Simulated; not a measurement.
# N4B4Zr2, r2SCAN: a self-consistent calculation at fixed positions

Program: an electronic-structure code (development build), plane waves with its own PAW datasets. The cell is a known structure type with other elements put in, at an estimated volume. It was generated, and needn't be a real material.

## Input

Lengths are in Å, energies in eV and positions fractional. Keys for the starting density, mixing and convergence are left out.

```yaml
crystal:
  lattice:
    - [5.146157, 0.0, 0.0]
    - [0.0, 5.146157, 0.0]
    - [0.0, 0.0, 3.412147]
  atoms:
    - { symbol: "N", position: [0.163, 0.663, 0.5] }
    - { symbol: "N", position: [0.337, 0.163, 0.5] }
    - { symbol: "N", position: [0.837, 0.337, 0.5] }
    - { symbol: "N", position: [0.663, 0.837, 0.5] }
    - { symbol: B, position: [0.364, 0.864, 0.5] }
    - { symbol: B, position: [0.136, 0.364, 0.5] }
    - { symbol: B, position: [0.636, 0.136, 0.5] }
    - { symbol: B, position: [0.864, 0.636, 0.5] }
    - { symbol: Zr, position: [0.0, 0.0, 0.0] }
    - { symbol: Zr, position: [0.5, 0.5, 0.0] }
kpoints:
  mp_grid: { grid: [4, 4, 5], shift: [0.5, 0.5, 0.5] }
magnetization:
  spin_polarized: false
scf:
  occupations: { method: fermi_dirac, width: 0.0113 }
  lower_state_search: "off"
hamiltonian:
  pseudopotentials: { kind: paw }
  xc: r2scan
basis:
  ecutwfc: 500
```

## Result

- Free energy: -10556.3022 eV per cell, -1055.6302 eV per atom (its zero depends on the PAW datasets)
- Energy extrapolated to zero smearing: -10556.3009 eV per cell
- Valence electrons: 56
- k-points at the start of the run: 9
- Spin: not polarised

Electrons near each atom are the smooth valence density's integral over a sphere (radii in Å: N 1.02, B 1.15, Zr 1.40). The spheres may overlap, only waves up to 11 Å⁻¹ are summed, and the values aren't ionic charges.

| Atom | Electrons |
|---|---|
| N 1 | 5.41 |
| N 2 | 5.41 |
| N 3 | 5.41 |
| N 4 | 5.41 |
| B 5 | 4.24 |
| B 6 | 4.24 |
| B 7 | 4.24 |
| B 8 | 4.24 |
| Zr 9 | 10.24 |
| Zr 10 | 10.24 |

Long-wave Fourier components of the smooth valence density, as its integral over the cell times exp(-iG·r), in electrons:

| h k l | d, Å | Re | Im |
|---|---|---|---|
| 1 1 0 | 3.639 | 7.36 | 0.00 |
| 1 -1 0 | 3.639 | 7.36 | 0.00 |
| 0 0 1 | 3.412 | -6.97 | 0.00 |
| 0 2 0 | 2.573 | 3.78 | 0.00 |
| 2 0 0 | 2.573 | 3.78 | 0.00 |
| 1 1 1 | 2.489 | 13.9 | 0.00 |
| 1 1 -1 | 2.489 | 13.9 | 0.00 |
| 1 -1 1 | 2.489 | 13.9 | 0.00 |
| 1 -1 -1 | 2.489 | 13.9 | 0.00 |
| 1 2 0 | 2.301 | -5.39 | 0.00 |
| 1 -2 0 | 2.301 | 5.39 | 0.00 |
| 2 1 0 | 2.301 | 5.39 | 0.00 |
| 2 -1 0 | 2.301 | -5.39 | 0.00 |
| 0 2 1 | 2.054 | 11.0 | 0.00 |

This state isn't known to be the ground state.
